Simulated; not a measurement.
# Cu4Mg8, PBE: a self-consistent calculation at fixed positions

Program: an electronic-structure code (development build), plane waves with its own PAW datasets. The cell is strained, with displaced atoms. It was generated, and needn't be a real material.

## Input

Lengths are in Å, energies in eV and positions fractional. Keys for the starting density, mixing and convergence are left out.

```yaml
crystal:
  lattice:
    - [-2.684387, 4.464642, -0.016762]
    - [2.772094, 0.017135, 9.283342]
    - [2.592859, 4.411288, 0.059972]
  atoms:
    - { symbol: Cu, position: [0.521565, 0.007131, 0.708133] }
    - { symbol: Cu, position: [0.735396, 0.505959, 0.50346] }
    - { symbol: Cu, position: [0.537391, 0.007181, 0.29986] }
    - { symbol: Cu, position: [0.240476, 0.51076, 0.461096] }
    - { symbol: Mg, position: [0.035878, 0.070815, 0.247885] }
    - { symbol: Mg, position: [0.213288, 0.395726, 0.021631] }
    - { symbol: Mg, position: [0.946155, 0.897711, 0.783988] }
    - { symbol: Mg, position: [0.753398, 0.578933, 0.969916] }
    - { symbol: Mg, position: [0.495211, 0.248691, 0.386796] }
    - { symbol: Mg, position: [0.796139, 0.24391, 0.731908] }
    - { symbol: Mg, position: [0.511488, 0.727698, 0.506963] }
    - { symbol: Mg, position: [0.215875, 0.747793, 0.177636] }
kpoints:
  mp_grid: { grid: [4, 2, 4], shift: [0.0, 0.5, 0.5] }
magnetization:
  spin_polarized: false
scf:
  occupations: { method: fermi_dirac }
  lower_state_search: "off"
hamiltonian:
  pseudopotentials: { kind: paw }
  xc: pbe
basis:
  ecutwfc: 420
```

## Result

- Free energy: -41890.7584 eV per cell, -3490.8965 eV per atom (its zero depends on the PAW datasets)
- Energy extrapolated to zero smearing: -41890.6782 eV per cell
- Valence electrons: 156
- k-points at the start of the run: 16
- Spin: not polarised

Electrons near each atom are the smooth valence density's integral over a sphere (radii in Å: Cu 1.40, Mg 1.40). The spheres may overlap, only waves up to 11 Å⁻¹ are summed, and the values aren't ionic charges.

| Atom | Electrons |
|---|---|
| Cu 1 | 18.87 |
| Cu 2 | 18.58 |
| Cu 3 | 18.86 |
| Cu 4 | 18.62 |
| Mg 5 | 9.08 |
| Mg 6 | 8.97 |
| Mg 7 | 8.93 |
| Mg 8 | 9.06 |
| Mg 9 | 9.01 |
| Mg 10 | 8.96 |
| Mg 11 | 9.07 |
| Mg 12 | 8.97 |

Long-wave Fourier components of the smooth valence density, as its integral over the cell times exp(-iG·r), in electrons:

| h k l | d, Å | Re | Im |
|---|---|---|---|
| 0 1 0 | 9.242 | -0.72 | 0.53 |
| 0 2 0 | 4.621 | 48.4 | -7.34 |
| 1 -1 0 | 4.463 | -23.9 | 5.03 |
| 1 0 1 | 4.437 | 3.30 | -2.05 |
| 1 0 0 | 4.421 | -27.8 | 7.43 |
| 0 1 1 | 4.397 | 12.6 | 3.99 |
| 0 0 1 | 4.337 | -35.9 | -7.43 |
| 1 1 1 | 4.016 | 6.65 | -0.70 |
| 1 -1 1 | 3.984 | 15.8 | -4.39 |
| 1 -2 0 | 3.709 | -22.9 | 0.11 |
| 0 2 1 | 3.683 | -33.7 | 7.44 |
| 1 1 0 | 3.639 | -13.9 | 6.87 |
| 0 1 -1 | 3.580 | 11.3 | -1.48 |
| 1 2 1 | 3.217 | 6.16 | -3.81 |

This state isn't known to be the ground state.
